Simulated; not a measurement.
# Pd2Pb2CaAu, a composed functional: a self-consistent calculation at fixed positions

Program: an electronic-structure code (development build), plane waves with its own PAW datasets. The cell is a crystal's, with a point defect. It was generated, and needn't be a real material.

## Input

Lengths are in Å, energies in eV and positions fractional. Keys for the starting density, mixing and convergence are left out.

```yaml
crystal:
  lattice:
    - [0.000393, 4.858525, 0.026002]
    - [4.851072, 0.000393, 0.007584]
    - [2.416598, 2.398141, -5.8092]
  atoms:
    - { symbol: Pd, position: [0.736097, 0.27178, 0.496779], spin: 1.0 }
    - { symbol: Pd, position: [0.279502, 0.774185, 0.515268], spin: 1.0 }
    - { symbol: Pb, position: [0.343631, 0.375737, 0.218698] }
    - { symbol: Pb, position: [0.59515, 0.641014, 0.758854] }
    - { symbol: Ca, position: [0.983295, 0.984043, 0.037403] }
    - { symbol: Au, position: [0.843867, 0.476991, 0.048898] }
kpoints:
  mp_grid: { grid: [2, 2, 2], shift: [0, 0, 0] }
magnetization:
  spin_polarized: true
scf:
  occupations: { method: fermi_dirac }
hamiltonian:
  pseudopotentials: { kind: paw }
  xc:
    exchange: pbe
    correlation: pbe
    exx: [{ coeff: 0.39, omega: 0.492 }, { coeff: 0.08 }]
basis:
  ecutwfc: 420
```

## Result

The hybrid ran on the mesh above. Its free energy and density were then corrected to a 4×4×3 mesh, by adding the change that a PBE run showed between the two meshes.

- Free energy: -52744.3125 eV per cell, -8790.7187 eV per atom (its zero depends on the PAW datasets)
- Valence electrons: 93
- k-points at the start of the run: 8
- Spin: collinear, with every site's spin moment under 0.01 μB

Electrons near each atom are the smooth valence density's integral over a sphere (radii in Å: Pd 1.40, Pb 1.40, Ca 1.40, Au 1.40). The spheres may overlap, only waves up to 11 Å⁻¹ are summed, and the values aren't ionic charges.

| Atom | Electrons |
|---|---|
| Pd 1 | 17.28 |
| Pd 2 | 17.26 |
| Pb 3 | 12.47 |
| Pb 4 | 12.27 |
| Ca 5 | 8.59 |
| Au 6 | 18.48 |

Long-wave Fourier components of the smooth valence density, as its integral over the cell times exp(-iG·r), in electrons:

| h k l | d, Å | Re | Im |
|---|---|---|---|
| 0 0 1 | 5.826 | -5.38 | -5.49 |
| 1 0 0 | 4.501 | -2.58 | 10.8 |
| 0 1 0 | 4.483 | -21.3 | -0.77 |
| 0 1 1 | 4.473 | -26.4 | 1.54 |
| 1 0 1 | 4.467 | 8.97 | 3.76 |
| 1 1 1 | 3.433 | -11.0 | -0.37 |
| 1 -1 0 | 3.433 | -11.6 | -7.96 |
| 1 0 -1 | 3.050 | 19.8 | 14.5 |
| 0 1 -1 | 3.037 | 5.53 | -4.63 |
| 0 1 2 | 3.027 | 4.47 | 3.30 |
| 1 0 2 | 3.018 | 17.5 | 5.46 |
| 1 1 0 | 2.970 | 22.2 | -14.0 |
| 1 -1 -1 | 2.964 | 26.0 | -5.77 |
| 1 -1 1 | 2.950 | 19.2 | -5.44 |

This state isn't known to be the ground state.
